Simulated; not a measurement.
# K4HgP2, r2SCAN: a self-consistent calculation at fixed positions

Program: an electronic-structure code (development build), plane waves with its own PAW datasets. The cell is a known structure type with other elements put in, then strained and with its atoms displaced. It was generated, and needn't be a real material.

## Input

Lengths are in Å, energies in eV and positions fractional. Keys for the starting density, mixing and convergence are left out.

```yaml
crystal:
  lattice:
    - [5.824361, -0.009706, 0.048725]
    - [-2.920586, 4.907565, -0.039944]
    - [0.088132, -3.298946, 9.570251]
  atoms:
    - { symbol: K, position: [0.196649, 0.354693, 0.621044] }
    - { symbol: K, position: [0.816125, 0.584573, 0.341812] }
    - { symbol: Hg, position: [0.053018, 0.0389, 0.990288] }
    - { symbol: P, position: [0.061904, 0.18041, 0.288603] }
    - { symbol: P, position: [0.896527, 0.77975, 0.728386] }
    - { symbol: K, position: [0.41581, 0.843609, 0.267932] }
    - { symbol: K, position: [0.608488, 0.241428, 0.784708] }
kpoints:
  mp_grid: { grid: [4, 4, 2], shift: [0.5, 0.5, 0.0] }
magnetization:
  spin_polarized: false
scf:
  occupations: { method: fermi_dirac, width: 0.0107 }
  lower_state_search: "off"
hamiltonian:
  pseudopotentials: { kind: paw }
  xc: r2scan
basis:
  ecutwfc: 500
```

## Result

- Free energy: -21518.0596 eV per cell, -3074.0085 eV per atom (its zero depends on the PAW datasets)
- Energy extrapolated to zero smearing: -21518.0596 eV per cell
- Valence electrons: 66
- k-points at the start of the run: 16
- Spin: not polarised

Electrons near each atom are the smooth valence density's integral over a sphere (radii in Å: K 1.40, Hg 1.40, P 1.39). The spheres may overlap, only waves up to 11 Å⁻¹ are summed, and the values aren't ionic charges.

| Atom | Electrons |
|---|---|
| K 1 | 7.83 |
| K 2 | 7.85 |
| Hg 3 | 18.51 |
| P 4 | 4.23 |
| P 5 | 4.29 |
| K 6 | 7.84 |
| K 7 | 7.86 |

Long-wave Fourier components of the smooth valence density, as its integral over the cell times exp(-iG·r), in electrons:

| h k l | d, Å | Re | Im |
|---|---|---|---|
| 0 0 1 | 9.559 | 7.52 | -0.14 |
| 1 0 0 | 4.935 | 15.9 | -4.00 |
| 1 -1 0 | 4.925 | 15.8 | -4.53 |
| 0 1 -1 | 4.838 | 9.07 | -2.56 |
| 0 0 2 | 4.779 | -5.98 | 6.58 |
| 1 -1 1 | 4.760 | 15.0 | 0.96 |
| 1 0 -1 | 4.705 | 11.6 | -3.13 |
| 0 1 0 | 4.630 | 12.0 | -6.64 |
| 1 0 1 | 4.123 | 9.25 | -2.10 |
| 1 -1 -1 | 4.075 | 8.57 | -7.51 |
| 0 1 -2 | 4.059 | 15.0 | -7.05 |
| 1 -1 2 | 3.809 | 30.2 | -0.41 |
| 1 0 -2 | 3.748 | 27.7 | -7.77 |
| 0 1 1 | 3.715 | 30.5 | -4.28 |

This state isn't known to be the ground state.
